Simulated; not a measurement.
# Cr4Ag4Rh4, LDA: a self-consistent calculation at fixed positions

Program: an electronic-structure code (development build), plane waves with its own PAW datasets. The cell is a known structure type with other elements put in, at an estimated volume. It was generated, and needn't be a real material.

## Input

Lengths are in Å, energies in eV and positions fractional. Keys for the starting density, mixing and convergence are left out.

```yaml
crystal:
  lattice:
    - [6.34215, 0.0, 0.0]
    - [0.0, 3.934362, 0.0]
    - [0.0, 0.0, 7.372422]
  atoms:
    - { symbol: Cr, position: [0.3179, 0.25, 0.1048] }
    - { symbol: Cr, position: [0.1821, 0.75, 0.6048] }
    - { symbol: Cr, position: [0.8179, 0.25, 0.3952] }
    - { symbol: Cr, position: [0.6821, 0.75, 0.8952] }
    - { symbol: Ag, position: [0.6706, 0.25, 0.0822] }
    - { symbol: Ag, position: [0.8294, 0.75, 0.5822] }
    - { symbol: Ag, position: [0.1706, 0.25, 0.4178] }
    - { symbol: Ag, position: [0.3294, 0.75, 0.9178] }
    - { symbol: Rh, position: [0.5005, 0.25, 0.6772] }
    - { symbol: Rh, position: [0.9995, 0.75, 0.1772] }
    - { symbol: Rh, position: [0.0005, 0.25, 0.8228] }
    - { symbol: Rh, position: [0.4995, 0.75, 0.3228] }
kpoints:
  mp_grid: { grid: [3, 5, 3], shift: [0.5, 0.5, 0.0] }
magnetization:
  spin_polarized: false
scf:
  occupations: { method: cold, width: 0.251 }
  lower_state_search: "off"
hamiltonian:
  pseudopotentials: { kind: paw }
  xc: lda
basis:
  ecutwfc: 420
```

## Result

- Free energy: -68225.1665 eV per cell, -5685.4305 eV per atom (its zero depends on the PAW datasets)
- Energy extrapolated to zero smearing: -68225.1465 eV per cell
- Valence electrons: 200
- k-points at the start of the run: 12
- Spin: not polarised

Electrons near each atom are the smooth valence density's integral over a sphere (radii in Å: Cr 1.40, Ag 1.40, Rh 1.40). The spheres may overlap, only waves up to 11 Å⁻¹ are summed, and the values aren't ionic charges.

| Atom | Electrons |
|---|---|
| Cr 1 | 13.68 |
| Cr 2 | 13.68 |
| Cr 3 | 13.68 |
| Cr 4 | 13.68 |
| Ag 5 | 18.58 |
| Ag 6 | 18.58 |
| Ag 7 | 18.58 |
| Ag 8 | 18.58 |
| Rh 9 | 16.03 |
| Rh 10 | 16.03 |
| Rh 11 | 16.03 |
| Rh 12 | 16.03 |

Long-wave Fourier components of the smooth valence density, as its integral over the cell times exp(-iG·r), in electrons:

| h k l | d, Å | Re | Im |
|---|---|---|---|
| 1 0 1 | 4.808 | -17.1 | 0.00 |
| 1 0 -1 | 4.808 | -17.1 | 0.00 |
| 0 0 2 | 3.686 | 9.59 | 0.00 |
| 0 1 1 | 3.471 | -9.46 | 0.00 |
| 0 1 -1 | 3.471 | 9.46 | 0.00 |
| 1 0 2 | 3.187 | 5.30 | 0.00 |
| 1 0 -2 | 3.187 | -5.30 | 0.00 |
| 2 0 0 | 3.171 | -8.91 | 0.00 |
| 1 1 1 | 3.045 | 11.5 | 0.00 |
| 1 1 -1 | 3.045 | 11.5 | 0.00 |
| 1 -1 1 | 3.045 | -11.5 | 0.00 |
| 1 -1 -1 | 3.045 | -11.5 | 0.00 |
| 2 0 1 | 2.913 | -3.24 | 0.00 |
| 2 0 -1 | 2.913 | 3.24 | 0.00 |

This state isn't known to be the ground state.
